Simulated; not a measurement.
# Ba2CoO6W, BLYP: a self-consistent calculation at fixed positions

Program: an electronic-structure code (development build), plane waves with its own PAW datasets. The cell matches entry 1534374 of the Crystallography Open Database, at 0.990 times its volume per atom.

## Input

Lengths are in Å, energies in eV and positions fractional. Keys for the starting density, mixing and convergence are left out.

```yaml
crystal:
  lattice:
    - [0.0, 4.03782097, 4.03782097]
    - [4.03782097, 0.0, 4.03782097]
    - [4.03782097, 4.03782097, 0.0]
  atoms:
    - { symbol: Ba, position: [0.25, 0.25, 0.25] }
    - { symbol: Ba, position: [0.75, 0.75, 0.75] }
    - { symbol: Co, position: [0.0, 0.0, 0.0] }
    - { symbol: O, position: [0.738, 0.262, 0.262] }
    - { symbol: O, position: [0.262, 0.738, 0.262] }
    - { symbol: O, position: [0.262, 0.738, 0.738] }
    - { symbol: O, position: [0.738, 0.262, 0.738] }
    - { symbol: O, position: [0.262, 0.262, 0.738] }
    - { symbol: O, position: [0.738, 0.738, 0.262] }
    - { symbol: W, position: [0.5, 0.5, 0.5] }
kpoints:
  mp_grid: { grid: [4, 4, 4], shift: [0.0, 0.0, 0.0] }
magnetization:
  spin_polarized: false
scf:
  occupations: { method: methfessel_paxton, width: 0.0861 }
  lower_state_search: "off"
hamiltonian:
  pseudopotentials: { kind: paw }
  xc: blyp
basis:
  ecutwfc: 420
```

## Result

- Free energy: -30904.2630 eV per cell, -3090.4263 eV per atom (its zero depends on the PAW datasets)
- Energy extrapolated to zero smearing: -30904.2644 eV per cell
- Valence electrons: 87
- k-points at the start of the run: 8
- Spin: not polarised

Electrons near each atom are the smooth valence density's integral over a sphere (radii in Å: Ba 1.40, Co 1.39, O 0.95, W 1.40). The spheres may overlap, only waves up to 11 Å⁻¹ are summed, and the values aren't ionic charges.

| Atom | Electrons |
|---|---|
| Ba 1 | 7.40 |
| Ba 2 | 7.40 |
| Co 3 | 16.48 |
| O 4 | 5.75 |
| O 5 | 5.75 |
| O 6 | 5.75 |
| O 7 | 5.75 |
| O 8 | 5.75 |
| O 9 | 5.75 |
| W 10 | 13.50 |

Long-wave Fourier components of the smooth valence density, as its integral over the cell times exp(-iG·r), in electrons:

| h k l | d, Å | Re | Im |
|---|---|---|---|
| 0 0 1 | 4.662 | 2.09 | 0.00 |
| 0 1 0 | 4.662 | 2.09 | 0.00 |
| 1 0 0 | 4.662 | 2.09 | 0.00 |
| 1 1 1 | 4.662 | 2.09 | 0.00 |
| 0 1 1 | 4.038 | 23.2 | 0.00 |
| 1 0 1 | 4.038 | 23.2 | 0.00 |
| 1 1 0 | 4.038 | 23.2 | 0.00 |
| 1 2 1 | 2.855 | 16.6 | 0.00 |
| 2 1 1 | 2.855 | 16.6 | 0.00 |
| 0 1 -1 | 2.855 | 16.6 | 0.00 |
| 1 0 -1 | 2.855 | 16.6 | 0.00 |
| 1 1 2 | 2.855 | 16.6 | 0.00 |
| 1 -1 0 | 2.855 | 16.6 | 0.00 |
| 0 1 2 | 2.435 | 6.23 | 0.00 |

This state isn't known to be the ground state.
